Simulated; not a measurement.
# Al12P11, r2SCAN: a self-consistent calculation at fixed positions

Program: an electronic-structure code (development build), plane waves with its own PAW datasets. The cell is a crystal's, with a point defect. It was generated, and needn't be a real material.

## Input

Lengths are in Å, energies in eV and positions fractional. Keys for the starting density, mixing and convergence are left out.

```yaml
crystal:
  lattice:
    - [0.0, 5.52763908, 5.52763908]
    - [5.52763908, 0.0, 5.52763908]
    - [8.29145862, 8.29145862, 0.0]
  atoms:
    - { symbol: Al, position: [0.0, 0.0, 0.0] }
    - { symbol: Al, position: [0.0, 0.0, 0.333333333] }
    - { symbol: Al, position: [0.0, 0.0, 0.666666667] }
    - { symbol: Al, position: [0.0, 0.5, 0.0] }
    - { symbol: Al, position: [0.0, 0.5, 0.333333333] }
    - { symbol: Al, position: [0.009209558, 0.496930147, 0.664620098], spin: 0.25 }
    - { symbol: Al, position: [0.5, 0.0, 0.0] }
    - { symbol: Al, position: [0.5, 0.0, 0.333333333] }
    - { symbol: Al, position: [0.496930147, 0.009209558, 0.664620098], spin: 0.25 }
    - { symbol: Al, position: [0.496930147, 0.496930147, 0.006139706], spin: 0.25 }
    - { symbol: Al, position: [0.5, 0.5, 0.333333333] }
    - { symbol: Al, position: [0.496930147, 0.496930147, 0.664620098], spin: 0.25 }
    - { symbol: P, position: [0.125, 0.125, 0.083333333] }
    - { symbol: P, position: [0.125, 0.125, 0.416666667] }
    - { symbol: P, position: [0.125, 0.125, 0.75] }
    - { symbol: P, position: [0.125, 0.625, 0.083333333] }
    - { symbol: P, position: [0.125, 0.625, 0.416666667] }
    - { symbol: P, position: [0.125, 0.625, 0.75] }
    - { symbol: P, position: [0.625, 0.125, 0.083333333] }
    - { symbol: P, position: [0.625, 0.125, 0.416666667] }
    - { symbol: P, position: [0.625, 0.125, 0.75] }
    - { symbol: P, position: [0.625, 0.625, 0.083333333] }
    - { symbol: P, position: [0.625, 0.625, 0.416666667] }
kpoints:
  mp_grid: { grid: [3, 3, 2], shift: [0.5, 0.5, 0.5] }
magnetization:
  spin_polarized: true
scf:
  occupations: { method: gaussian, width: 0.0274 }
hamiltonian:
  pseudopotentials: { kind: paw }
  xc: r2scan
basis:
  ecutwfc: 500
total_charge: 2
```

## Result

- Free energy: -14858.8501 eV per cell, -646.0370 eV per atom (its zero depends on the PAW datasets)
- Energy extrapolated to zero smearing: -14858.8485 eV per cell
- Valence electrons: 89
- k-points at the start of the run: 6
- Spin: collinear
- Total spin moment of the cell: about 0.8 μB

Electrons near each atom are the smooth valence density's integral over a sphere (radii in Å: Al 1.40, P 1.39). The spheres may overlap, only waves up to 11 Å⁻¹ are summed, and the values aren't ionic charges. The spin moments are the program's own, from other spheres that don't overlap.

| Atom | Electrons | Spin moment, μB |
|---|---|---|
| Al 1 | 2.19 | 0.00 |
| Al 2 | 2.18 | 0.00 |
| Al 3 | 2.18 | 0.00 |
| Al 4 | 2.18 | 0.00 |
| Al 5 | 2.18 | 0.00 |
| Al 6 | 1.99 | 0.02 |
| Al 7 | 2.18 | 0.00 |
| Al 8 | 2.18 | 0.00 |
| Al 9 | 1.99 | 0.02 |
| Al 10 | 2.00 | 0.02 |
| Al 11 | 2.16 | 0.01 |
| Al 12 | 1.99 | 0.02 |
| P 13 | 4.69 | 0.01 |
| P 14 | 4.69 | 0.01 |
| P 15 | 4.69 | 0.01 |
| P 16 | 4.69 | 0.01 |
| P 17 | 4.69 | 0.01 |
| P 18 | 4.69 | 0.01 |
| P 19 | 4.69 | 0.01 |
| P 20 | 4.69 | 0.01 |
| P 21 | 4.69 | 0.01 |
| P 22 | 4.68 | 0.02 |
| P 23 | 4.68 | 0.02 |

Long-wave Fourier components of the smooth valence density, as its integral over the cell times exp(-iG·r), in electrons:

| h k l | d, Å | Re | Im |
|---|---|---|---|
| 0 0 1 | 9.574 | -0.08 | -4.89 |
| 1 1 1 | 6.770 | -4.51 | -0.09 |
| 0 1 1 | 6.383 | 3.13 | 3.09 |
| 0 1 0 | 6.383 | 3.10 | -3.28 |
| 1 0 0 | 6.383 | 3.10 | -3.28 |
| 1 0 1 | 6.383 | 3.13 | 3.09 |
| 1 1 0 | 5.528 | -0.01 | 4.17 |
| 1 1 2 | 5.528 | 0.09 | -4.13 |
| 0 0 2 | 4.787 | 3.91 | -0.08 |
| 0 1 2 | 4.644 | -2.60 | 2.62 |
| 0 1 -1 | 4.644 | -2.53 | -2.50 |
| 1 0 -1 | 4.644 | -2.53 | -2.50 |
| 1 0 2 | 4.644 | -2.60 | 2.62 |
| 1 -1 0 | 3.909 | -2.91 | 0.00 |

This state isn't known to be the ground state.
